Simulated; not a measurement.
# Na5Sn10As10, a composed functional: a self-consistent calculation at fixed positions

Program: an electronic-structure code (development build), plane waves with its own PAW datasets. The cell is a slab in vacuum. It was generated, and needn't be a real material.

## Input

Lengths are in Å, energies in eV and positions fractional. Keys for the starting density, mixing and convergence are left out.

```yaml
crystal:
  lattice:
    - [3.943599, 0.0, 0.0]
    - [1.972969, 9.061323, 0.0]
    - [0.0, 0.0, 33.09356469]
  atoms:
    - { symbol: Na, position: [0.546759, 0.963716, 0.32650559] }
    - { symbol: Na, position: [0.095489, 0.897757, 0.43486783] }
    - { symbol: Na, position: [0.620956, 0.858084, 0.53928219] }
    - { symbol: Na, position: [0.144051, 0.819602, 0.64025861] }
    - { symbol: Na, position: [0.594327, 0.785586, 0.74315248] }
    - { symbol: Sn, position: [0.762307, 0.629012, 0.25684752] }
    - { symbol: Sn, position: [0.254172, 0.572597, 0.35111209] }
    - { symbol: Sn, position: [0.715629, 0.566652, 0.45321205] }
    - { symbol: Sn, position: [0.300947, 0.488115, 0.55871127] }
    - { symbol: Sn, position: [0.804852, 0.457264, 0.66443721] }
    - { symbol: Sn, position: [0.888184, 0.356821, 0.31039994] }
    - { symbol: Sn, position: [0.368452, 0.282972, 0.41671937] }
    - { symbol: Sn, position: [0.868666, 0.251539, 0.51828851] }
    - { symbol: Sn, position: [0.369438, 0.197696, 0.61993658] }
    - { symbol: Sn, position: [0.964842, 0.150511, 0.71954262] }
    - { symbol: As, position: [0.421681, 0.210321, 0.27332459] }
    - { symbol: As, position: [0.953868, 0.184684, 0.3715293] }
    - { symbol: As, position: [0.459562, 0.123204, 0.4780445] }
    - { symbol: As, position: [0.014712, 0.054752, 0.57972584] }
    - { symbol: As, position: [0.534697, 0.034062, 0.67952455] }
    - { symbol: As, position: [0.206886, 0.753548, 0.29389423] }
    - { symbol: As, position: [0.673647, 0.71932, 0.39271256] }
    - { symbol: As, position: [0.215303, 0.668611, 0.49421438] }
    - { symbol: As, position: [0.691809, 0.618751, 0.60141748] }
    - { symbol: As, position: [0.231004, 0.588644, 0.69812103] }
kpoints:
  mp_grid: { grid: [5, 2, 1], shift: [0.0, 0.5, 0.0] }
magnetization:
  spin_polarized: false
scf:
  occupations: { method: fermi_dirac }
  lower_state_search: "off"
hamiltonian:
  pseudopotentials: { kind: paw }
  xc: { exchange: pbe, correlation: pbe }
efield:
  axis: 3
  dipole_correction: true
  amplitude: -0.05
basis:
  ecutwfc: 420
```

## Result

- Free energy: -116236.0411 eV per cell, -4649.4416 eV per atom (its zero depends on the PAW datasets)
- Energy extrapolated to zero smearing: -116235.8361 eV per cell
- Valence electrons: 335
- k-points at the start of the run: 5
- Spin: not polarised

Electrons near each atom are the smooth valence density's integral over a sphere (radii in Å: Na 1.40, Sn 1.40, As 1.40). The spheres may overlap, only waves up to 11 Å⁻¹ are summed, and the values aren't ionic charges.

| Atom | Electrons |
|---|---|
| Na 1 | 8.30 |
| Na 2 | 8.28 |
| Na 3 | 8.28 |
| Na 4 | 8.34 |
| Na 5 | 8.18 |
| Sn 6 | 12.23 |
| Sn 7 | 12.30 |
| Sn 8 | 12.41 |
| Sn 9 | 12.25 |
| Sn 10 | 12.34 |
| Sn 11 | 12.36 |
| Sn 12 | 12.33 |
| Sn 13 | 12.26 |
| Sn 14 | 12.32 |
| Sn 15 | 12.22 |
| As 16 | 13.88 |
| As 17 | 14.14 |
| As 18 | 14.18 |
| As 19 | 14.12 |
| As 20 | 14.25 |
| As 21 | 14.25 |
| As 22 | 14.19 |
| As 23 | 14.23 |
| As 24 | 14.15 |
| As 25 | 14.11 |

Long-wave Fourier components of the smooth valence density, as the integral over the cell of the density times exp(-iG·r), in electrons:

| h k l | d, Å | Re | Im |
|---|---|---|---|
| 0 0 1 | 33.094 | -208 | -8.86 |
| 0 0 2 | 16.547 | -9.99 | -0.76 |
| 0 0 3 | 11.031 | 72.9 | 10.6 |
| 0 1 0 | 9.061 | -16.3 | 0.04 |
| 0 1 1 | 8.740 | 11.0 | 19.2 |
| 0 1 -1 | 8.740 | 7.58 | -11.2 |
| 0 0 4 | 8.273 | 5.72 | -0.94 |
| 0 1 2 | 7.948 | -0.55 | -12.0 |
| 0 1 -2 | 7.948 | 4.45 | 0.32 |
| 0 1 3 | 7.002 | -2.33 | -9.68 |
| 0 1 -3 | 7.002 | -6.63 | 5.37 |
| 0 0 5 | 6.619 | -45.3 | -11.6 |
| 0 1 4 | 6.110 | -0.81 | 7.78 |
| 0 1 -4 | 6.110 | 2.07 | 3.86 |

This state isn't known to be the ground state.
